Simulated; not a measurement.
# Ta2As7SrCa2, a composed functional: a self-consistent calculation at fixed positions

Program: an electronic-structure code (development build), plane waves with its own PAW datasets. The cell is a known structure type with other elements put in, at an estimated volume. It was generated, and needn't be a real material.

## Input

Lengths are in Å, energies in eV and positions fractional. Keys for the starting density, mixing and convergence are left out.

```yaml
crystal:
  lattice:
    - [0.0, 4.875998, 0.0]
    - [4.875998, 0.0, 0.0]
    - [2.437999, 2.437999, -11.233596]
  atoms:
    - { symbol: Ta, position: [0.38532, 0.38532, 0.22936] }
    - { symbol: Ta, position: [0.61468, 0.61468, 0.77064] }
    - { symbol: As, position: [0.2817, 0.2817, 0.4366] }
    - { symbol: As, position: [0.7183, 0.7183, 0.5634] }
    - { symbol: As, position: [0.6014, 0.1014, 0.7972] }
    - { symbol: As, position: [0.1014, 0.6014, 0.7972] }
    - { symbol: As, position: [0.3986, 0.8986, 0.2028] }
    - { symbol: As, position: [0.8986, 0.3986, 0.2028] }
    - { symbol: Sr, position: [0.0, 0.0, 0.0] }
    - { symbol: As, position: [0.5, 0.5, 0.0] }
    - { symbol: Ca, position: [0.75, 0.25, 0.5] }
    - { symbol: Ca, position: [0.25, 0.75, 0.5] }
kpoints:
  mp_grid: { grid: [4, 4, 2], shift: [0.5, 0.5, 0.5] }
magnetization:
  spin_polarized: false
scf:
  occupations: { method: fermi_dirac, width: 0.1328 }
  lower_state_search: "off"
hamiltonian:
  pseudopotentials: { kind: paw }
  xc: { exchange: r2scan, correlation: pbe }
basis:
  ecutwfc: 500
```

## Result

- Free energy: -61133.7762 eV per cell, -5094.4814 eV per atom (its zero depends on the PAW datasets)
- Energy extrapolated to zero smearing: -61133.6479 eV per cell
- Valence electrons: 161
- k-points at the start of the run: 10
- Spin: not polarised

Electrons near each atom are the smooth valence density's integral over a sphere (radii in Å: Ta 1.40, As 1.40, Sr 1.40, Ca 1.40). The spheres may overlap, only waves up to 11 Å⁻¹ are summed, and the values aren't ionic charges.

| Atom | Electrons |
|---|---|
| Ta 1 | 11.56 |
| Ta 2 | 11.56 |
| As 3 | 14.75 |
| As 4 | 14.75 |
| As 5 | 14.27 |
| As 6 | 14.27 |
| As 7 | 14.27 |
| As 8 | 14.27 |
| Sr 9 | 7.99 |
| As 10 | 14.11 |
| Ca 11 | 8.89 |
| Ca 12 | 8.89 |

Long-wave Fourier components of the smooth valence density, as its integral over the cell times exp(-iG·r), in electrons:

| h k l | d, Å | Re | Im |
|---|---|---|---|
| 0 0 1 | 11.234 | -1.82 | 0.00 |
| 0 0 2 | 5.617 | -8.40 | 0.00 |
| 0 1 0 | 4.765 | -25.2 | 0.00 |
| 0 1 1 | 4.765 | -25.2 | 0.00 |
| 1 0 0 | 4.765 | -25.2 | 0.00 |
| 1 0 1 | 4.765 | -25.2 | 0.00 |
| 0 1 2 | 4.086 | 17.5 | 0.00 |
| 0 1 -1 | 4.086 | 17.5 | 0.00 |
| 1 0 2 | 4.086 | 17.5 | 0.00 |
| 1 0 -1 | 4.086 | 17.5 | 0.00 |
| 0 0 3 | 3.744 | -46.4 | 0.00 |
| 1 1 1 | 3.448 | -2.83 | 0.00 |
| 1 -1 0 | 3.448 | -2.83 | 0.00 |
| 0 1 3 | 3.304 | -10.8 | 0.00 |

This state isn't known to be the ground state.
